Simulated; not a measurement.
# Rh4Lu2, a composed functional: a self-consistent calculation at fixed positions

Program: an electronic-structure code (development build), plane waves with its own PAW datasets. The cell is a slab in vacuum. It was generated, and needn't be a real material.

## Input

Lengths are in Å, energies in eV and positions fractional. Keys for the starting density, mixing and convergence are left out.

```yaml
crystal:
  lattice:
    - [5.078022, 0.0, 0.0]
    - [-2.530068, 4.432685, 0.0]
    - [0.0, 0.0, 19.43619124]
  atoms:
    - { symbol: Rh, position: [0.909831, 0.60221, 0.56181654] }
    - { symbol: Rh, position: [0.896934, 0.075808, 0.55060567] }
    - { symbol: Rh, position: [0.373015, 0.06757, 0.56267152] }
    - { symbol: Rh, position: [0.774079, 0.361073, 0.44883147] }
    - { symbol: Lu, position: [0.033205, 0.930612, 0.43732848] }
    - { symbol: Lu, position: [0.415174, 0.640102, 0.48964707] }
kpoints:
  mp_grid: { grid: [4, 4, 1], shift: [0.0, 0.0, 0.0] }
magnetization:
  spin_polarized: false
scf:
  occupations: { method: fermi_dirac, width: 0.0581 }
  lower_state_search: "off"
hamiltonian:
  pseudopotentials: { kind: paw }
  xc: { exchange: { b88: 0.8, rpbe: 0.2 }, correlation: lyp }
efield:
  axis: 3
  dipole_correction: true
basis:
  ecutwfc: 420
```

## Result

- Free energy: -55162.5402 eV per cell, -9193.7567 eV per atom (its zero depends on the PAW datasets)
- Energy extrapolated to zero smearing: -55162.5093 eV per cell
- Valence electrons: 118
- k-points at the start of the run: 10
- Spin: not polarised

Electrons near each atom are the smooth valence density's integral over a sphere (radii in Å: Rh 1.40, Lu 1.40). The spheres may overlap, only waves up to 11 Å⁻¹ are summed, and the values aren't ionic charges.

| Atom | Electrons |
|---|---|
| Rh 1 | 16.53 |
| Rh 2 | 16.61 |
| Rh 3 | 16.45 |
| Rh 4 | 16.39 |
| Lu 5 | 23.20 |
| Lu 6 | 23.13 |

Long-wave Fourier components of the smooth valence density, as the integral over the cell of the density times exp(-iG·r), in electrons:

| h k l | d, Å | Re | Im |
|---|---|---|---|
| 0 0 1 | 19.436 | -110 | 1.70 |
| 0 0 2 | 9.718 | 89.5 | -2.75 |
| 0 0 3 | 6.479 | -60.3 | 2.67 |
| 0 0 4 | 4.859 | 28.9 | -1.40 |
| 0 1 0 | 4.433 | 10.2 | 10.4 |
| 1 0 0 | 4.410 | 17.2 | 4.60 |
| 1 -1 0 | 4.402 | 4.33 | -12.3 |
| 0 1 1 | 4.322 | -6.49 | -9.32 |
| 0 1 -1 | 4.322 | -10.5 | -11.3 |
| 1 0 1 | 4.301 | -14.4 | -7.03 |
| 1 0 -1 | 4.301 | -15.2 | -0.89 |
| 1 -1 1 | 4.294 | -3.95 | 5.20 |
| 1 -1 -1 | 4.294 | -4.30 | 14.1 |
| 0 1 2 | 4.033 | 0.03 | 8.05 |

This state isn't known to be the ground state.
